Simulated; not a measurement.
# Gd2, r2SCAN: a self-consistent calculation at fixed positions

Program: an electronic-structure code (development build), plane waves with its own PAW datasets. The cell is a known structure type with other elements put in, at an estimated volume. It was generated, and needn't be a real material.

## Input

Lengths are in Å, energies in eV and positions fractional. Keys for the starting density, mixing and convergence are left out.

```yaml
crystal:
  lattice:
    - [0.0, 3.41648, 3.41648]
    - [3.41648, 0.0, 3.41648]
    - [3.41648, 3.41648, 0.0]
  atoms:
    - { symbol: Gd, position: [0.125, 0.125, 0.125] }
    - { symbol: Gd, position: [0.875, 0.875, 0.875] }
kpoints:
  mp_grid: { grid: [5, 5, 5], shift: [0.0, 0.0, 0.0] }
magnetization:
  spin_polarized: false
scf:
  occupations: { method: fermi_dirac }
hamiltonian:
  pseudopotentials: { kind: paw }
  xc: r2scan
basis:
  ecutwfc: 500
```

## Result

- Free energy: -18673.9083 eV per cell, -9336.9542 eV per atom (its zero depends on the PAW datasets)
- Energy extrapolated to zero smearing: -18673.8487 eV per cell
- Valence electrons: 36
- k-points at the start of the run: 63 (the crystal's symmetry wasn't imposed)
- Spin: not polarised

Electrons near each atom are the smooth valence density's integral over a sphere (radii in Å: Gd 1.40). The spheres may overlap, only waves up to 11 Å⁻¹ are summed, and the values aren't ionic charges.

| Atom | Electrons |
|---|---|
| Gd 1 | 16.03 |
| Gd 2 | 16.03 |

Long-wave Fourier components of the smooth valence density, as its integral over the cell times exp(-iG·r), in electrons:

| h k l | d, Å | Re | Im |
|---|---|---|---|
| 0 1 0 | 3.945 | 17.9 | 0.00 |
| 1 0 0 | 3.945 | 17.9 | 0.00 |
| 0 0 1 | 3.945 | 17.9 | 0.00 |
| 1 1 1 | 3.945 | -17.9 | 0.00 |
| 1 -1 0 | 2.416 | 17.2 | 0.00 |
| 1 2 1 | 2.416 | -17.2 | 0.01 |
| 2 1 1 | 2.416 | -17.2 | 0.00 |
| 0 1 -1 | 2.416 | 17.2 | 0.00 |
| 1 0 -1 | 2.416 | 17.2 | 0.00 |
| 1 1 2 | 2.416 | -17.2 | 0.00 |
| 0 2 1 | 2.060 | -9.87 | 0.01 |
| 2 0 1 | 2.060 | -9.86 | 0.00 |
| 1 2 0 | 2.060 | -9.87 | 0.01 |
| 1 -1 1 | 2.060 | 9.89 | 0.02 |

This state isn't known to be the ground state.
